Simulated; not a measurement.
# Ba2O2, a composed functional: a self-consistent calculation at fixed positions

Program: an electronic-structure code (development build), plane waves with its own PAW datasets. The cell is disordered. It was generated, and needn't be a real material.

## Input

Lengths are in Å, energies in eV and positions fractional. Keys for the starting density, mixing and convergence are left out.

```yaml
crystal:
  lattice:
    - [5.135816, -0.006142, 0.11224]
    - [-0.178734, 4.22864, 0.372903]
    - [-0.064177, -0.744438, 4.039109]
  atoms:
    - { symbol: Ba, position: [0.157774, 0.728277, 0.164684] }
    - { symbol: Ba, position: [0.765616, 0.170193, 0.708846] }
    - { symbol: O, position: [0.298062, 0.385244, 0.619713] }
    - { symbol: O, position: [0.660514, 0.811439, 0.17505] }
kpoints:
  mp_grid: { grid: [4, 4, 5], shift: [0.5, 0.5, 0.0] }
magnetization:
  spin_polarized: false
scf:
  occupations: { method: fermi_dirac, width: 0.0547 }
  lower_state_search: "off"
hamiltonian:
  pseudopotentials: { kind: paw }
  xc: { exchange: r2scan, correlation: pbesol }
basis:
  ecutwfc: 500
```

## Result

- Free energy: -13093.4065 eV per cell, -3273.3516 eV per atom (its zero depends on the PAW datasets)
- Energy extrapolated to zero smearing: -13093.4065 eV per cell
- Valence electrons: 32
- k-points at the start of the run: 40
- Spin: not polarised

Electrons near each atom are the smooth valence density's integral over a sphere (radii in Å: Ba 1.40, O 0.95). The spheres may overlap, only waves up to 11 Å⁻¹ are summed, and the values aren't ionic charges.

| Atom | Electrons |
|---|---|
| Ba 1 | 7.44 |
| Ba 2 | 7.42 |
| O 3 | 5.59 |
| O 4 | 5.65 |

Long-wave Fourier components of the smooth valence density, as its integral over the cell times exp(-iG·r), in electrons:

| h k l | d, Å | Re | Im |
|---|---|---|---|
| 1 0 0 | 5.133 | -0.60 | 0.40 |
| 0 1 0 | 4.227 | -0.16 | 2.12 |
| 0 0 1 | 4.090 | -0.13 | -0.59 |
| 1 -1 0 | 3.330 | 0.09 | 7.20 |
| 1 0 1 | 3.202 | 1.24 | 2.55 |
| 1 1 0 | 3.199 | -0.30 | 7.64 |
| 1 0 -1 | 3.195 | 0.48 | 2.75 |
| 0 1 -1 | 3.086 | -9.57 | 8.93 |
| 0 1 1 | 2.811 | 13.5 | 4.22 |
| 1 -1 1 | 2.683 | -3.26 | -0.91 |
| 1 1 -1 | 2.609 | 2.38 | -5.53 |
| 2 0 0 | 2.566 | -8.48 | -3.15 |
| 1 -1 -1 | 2.493 | -1.25 | -1.08 |
| 1 1 1 | 2.439 | -2.76 | 0.56 |

This state isn't known to be the ground state.
